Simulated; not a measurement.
# K4B2Zr4, a composed functional +U: a self-consistent calculation at fixed positions

Program: an electronic-structure code (development build), plane waves with its own PAW datasets. The cell is a known structure type with other elements put in, then strained and with its atoms displaced. It was generated, and needn't be a real material.

## Input

Lengths are in Å, energies in eV and positions fractional. Keys for the starting density, mixing and convergence are left out.

```yaml
crystal:
  lattice:
    - [0.066554, -0.133292, 6.096253]
    - [6.337693, -3.438947, 3.187208]
    - [6.210874, 3.324968, -3.052108]
  atoms:
    - { symbol: K, position: [0.334463, 0.020169, 0.704215] }
    - { symbol: K, position: [0.660066, 0.005347, 0.310684] }
    - { symbol: K, position: [0.174981, 0.68889, 0.033291] }
    - { symbol: K, position: [0.869431, 0.303109, 0.99091] }
    - { symbol: B, position: [0.235925, 0.520062, 0.491212] }
    - { symbol: B, position: [0.744779, 0.519138, 0.483202] }
    - { symbol: Zr, position: [0.367951, 0.755351, 0.424243] }
    - { symbol: Zr, position: [0.650747, 0.229653, 0.555666] }
    - { symbol: Zr, position: [0.183877, 0.421005, 0.776872] }
    - { symbol: Zr, position: [0.79263, 0.587593, 0.205264] }
kpoints:
  mp_grid: { grid: [4, 3, 3], shift: [0.5, 0.5, 0.0] }
magnetization:
  spin_polarized: false
scf:
  occupations: { method: gaussian, width: 0.1074 }
  lower_state_search: "off"
hamiltonian:
  pseudopotentials: { kind: paw }
  xc:
    exchange: { pbe: { weight: 1.0, kappa: 0.797, mu: 0.1367 } }
    correlation: { pbe: { weight: 1.0, beta: 0.0845 } }
  hubbard:
    projectors: all-electron-ortho-atomic
    sites: [{ species: Zr, l: d, u_eff: 2.75 }]
basis:
  ecutwfc: 420
```

## Result

- Free energy: -22839.7482 eV per cell, -2283.9748 eV per atom (its zero depends on the PAW datasets)
- Energy extrapolated to zero smearing: -22839.7227 eV per cell
- Valence electrons: 90
- k-points at the start of the run: 18
- Spin: not polarised

Electrons near each atom are the smooth valence density's integral over a sphere (radii in Å: K 1.40, B 1.15, Zr 1.40). The spheres may overlap, only waves up to 11 Å⁻¹ are summed, and the values aren't ionic charges.

| Atom | Electrons |
|---|---|
| K 1 | 7.97 |
| K 2 | 7.97 |
| K 3 | 8.00 |
| K 4 | 7.96 |
| B 5 | 2.86 |
| B 6 | 3.16 |
| Zr 7 | 10.21 |
| Zr 8 | 9.94 |
| Zr 9 | 9.99 |
| Zr 10 | 10.01 |

Eigenvalues of the Hubbard occupation matrices (for one spin):

- Zr 7 4d: 0.19 0.20 0.28 0.31 0.58
- Zr 8 4d: 0.13 0.15 0.32 0.41 0.54
- Zr 9 4d: 0.15 0.18 0.28 0.43 0.51
- Zr 10 4d: 0.13 0.17 0.29 0.47 0.52

Long-wave Fourier components of the smooth valence density, as its integral over the cell times exp(-iG·r), in electrons:

| h k l | d, Å | Re | Im |
|---|---|---|---|
| 0 1 1 | 6.272 | 9.91 | 1.37 |
| 0 1 0 | 5.901 | -10.9 | -0.14 |
| 0 0 1 | 5.817 | -8.77 | -2.21 |
| 1 1 0 | 5.525 | -0.81 | -1.26 |
| 1 0 -1 | 5.434 | 1.06 | -3.51 |
| 1 1 -1 | 4.583 | -0.40 | 0.30 |
| 1 0 0 | 4.391 | -4.17 | -0.08 |
| 1 2 0 | 3.751 | 6.72 | 2.71 |
| 1 0 -2 | 3.652 | -3.74 | 4.26 |
| 1 1 1 | 3.603 | -5.57 | -4.49 |
| 1 -1 -1 | 3.591 | 2.75 | -0.72 |
| 0 2 1 | 3.564 | -12.7 | 3.51 |
| 0 1 2 | 3.509 | -9.22 | 1.17 |
| 1 2 1 | 3.482 | -0.05 | -0.56 |

This state isn't known to be the ground state.
